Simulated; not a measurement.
# SmNi2Si2, PBE: a self-consistent calculation at fixed positions

Program: an electronic-structure code (development build), plane waves with its own PAW datasets. The cell is strained, with displaced atoms. It was generated, and needn't be a real material.

## Input

Lengths are in Å, energies in eV and positions fractional. Keys for the starting density, mixing and convergence are left out.

```yaml
crystal:
  lattice:
    - [-0.000971, 3.996722, 0.00048]
    - [3.999221, -0.000971, -1.9e-05]
    - [1.999148, 1.9973, -4.789801]
  atoms:
    - { symbol: Sm, position: [0.001816, 0.006657, 0.999566] }
    - { symbol: Ni, position: [0.760082, 0.261162, 0.496891] }
    - { symbol: Ni, position: [0.241389, 0.752984, 0.50251] }
    - { symbol: Si, position: [0.370952, 0.367325, 0.262659] }
    - { symbol: Si, position: [0.635848, 0.628795, 0.730604] }
kpoints:
  mp_grid: { grid: [5, 5, 4], shift: [0.0, 0.0, 0.0] }
magnetization:
  spin_polarized: false
scf:
  occupations: { method: gaussian, width: 0.0144 }
  lower_state_search: "off"
hamiltonian:
  pseudopotentials: { kind: paw }
  xc: pbe
basis:
  ecutwfc: 420
```

## Result

- Free energy: -21194.6541 eV per cell, -4238.9308 eV per atom (its zero depends on the PAW datasets)
- Energy extrapolated to zero smearing: -21194.6528 eV per cell
- Valence electrons: 60
- k-points at the start of the run: 51
- Spin: not polarised

Electrons near each atom are the smooth valence density's integral over a sphere (radii in Å: Sm 1.40, Ni 1.38, Si 1.40). The spheres may overlap, only waves up to 11 Å⁻¹ are summed, and the values aren't ionic charges.

| Atom | Electrons |
|---|---|
| Sm 1 | 13.76 |
| Ni 2 | 18.01 |
| Ni 3 | 18.01 |
| Si 4 | 3.72 |
| Si 5 | 3.76 |

Long-wave Fourier components of the smooth valence density, as its integral over the cell times exp(-iG·r), in electrons:

| h k l | d, Å | Re | Im |
|---|---|---|---|
| 0 0 1 | 4.790 | -20.3 | -0.04 |
| 0 1 1 | 3.691 | 8.27 | -0.50 |
| 0 1 0 | 3.691 | 7.18 | -0.43 |
| 1 0 0 | 3.689 | 9.75 | -0.07 |
| 1 0 1 | 3.688 | 6.78 | -0.09 |
| 1 -1 0 | 2.828 | -16.6 | -0.89 |
| 1 1 1 | 2.826 | -16.5 | 0.87 |
| 0 1 2 | 2.495 | 8.13 | -0.21 |
| 0 1 -1 | 2.495 | 8.94 | -0.36 |
| 1 0 -1 | 2.495 | 6.01 | -0.12 |
| 1 0 2 | 2.494 | 8.48 | -0.02 |
| 1 -1 -1 | 2.435 | 30.8 | 1.12 |
| 1 -1 1 | 2.435 | 30.9 | 1.24 |
| 1 1 0 | 2.434 | 30.7 | -1.55 |

This state isn't known to be the ground state.
